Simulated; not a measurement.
# Sr2Ti2O4, PBE: a self-consistent calculation at fixed positions

Program: an electronic-structure code (development build), plane waves with its own PAW datasets. The cell is a known structure type with other elements put in, at an estimated volume. It was generated, and needn't be a real material.

## Input

Lengths are in Å, energies in eV and positions fractional. Keys for the starting density, mixing and convergence are left out.

```yaml
crystal:
  lattice:
    - [3.714473, 0.0, 0.0]
    - [1.857237, -8.485928, 0.0]
    - [0.0, 0.0, -4.060923]
  atoms:
    - { symbol: Sr, position: [0.331, 0.338, 0.75] }
    - { symbol: Sr, position: [0.669, 0.662, 0.25] }
    - { symbol: Ti, position: [0.061, 0.878, 0.75] }
    - { symbol: Ti, position: [0.939, 0.122, 0.25] }
    - { symbol: O, position: [0.945, 0.11, 0.75] }
    - { symbol: O, position: [0.055, 0.89, 0.25] }
    - { symbol: O, position: [0.181, 0.638, 0.75] }
    - { symbol: O, position: [0.819, 0.362, 0.25] }
kpoints:
  mp_grid: { grid: [5, 2, 5], shift: [0.5, 0.5, 0.0] }
magnetization:
  spin_polarized: false
scf:
  occupations: { method: fermi_dirac, width: 0.019 }
  lower_state_search: "off"
hamiltonian:
  pseudopotentials: { kind: paw }
  xc: pbe
basis:
  ecutwfc: 420
```

## Result

- Free energy: -14367.6445 eV per cell, -1795.9556 eV per atom (its zero depends on the PAW datasets)
- Energy extrapolated to zero smearing: -14367.6420 eV per cell
- Valence electrons: 68
- k-points at the start of the run: 15
- Spin: not polarised

Electrons near each atom are the smooth valence density's integral over a sphere (radii in Å: Sr 1.40, Ti 1.40, O 0.95). The spheres may overlap, only waves up to 11 Å⁻¹ are summed, and the values aren't ionic charges.

| Atom | Electrons |
|---|---|
| Sr 1 | 8.08 |
| Sr 2 | 8.08 |
| Ti 3 | 11.35 |
| Ti 4 | 11.35 |
| O 5 | 5.74 |
| O 6 | 5.74 |
| O 7 | 5.62 |
| O 8 | 5.62 |

Long-wave Fourier components of the smooth valence density, as its integral over the cell times exp(-iG·r), in electrons:

| h k l | d, Å | Re | Im |
|---|---|---|---|
| 0 1 0 | 8.486 | 8.15 | 0.00 |
| 0 2 0 | 4.243 | -4.92 | 0.00 |
| 0 1 1 | 3.663 | -3.29 | 0.00 |
| 0 1 -1 | 3.663 | 3.29 | 0.00 |
| 1 0 0 | 3.629 | 23.1 | 0.00 |
| 1 1 0 | 3.629 | 23.1 | 0.00 |
| 1 2 0 | 3.105 | 11.4 | 0.00 |
| 1 -1 0 | 3.105 | 11.4 | 0.00 |
| 0 2 1 | 2.934 | -4.89 | 0.00 |
| 0 2 -1 | 2.934 | 4.89 | 0.00 |
| 0 3 0 | 2.829 | 2.59 | 0.00 |
| 1 0 1 | 2.706 | 16.9 | 0.00 |
| 1 0 -1 | 2.706 | -16.9 | 0.00 |
| 1 1 1 | 2.706 | -16.9 | 0.00 |

This state isn't known to be the ground state.
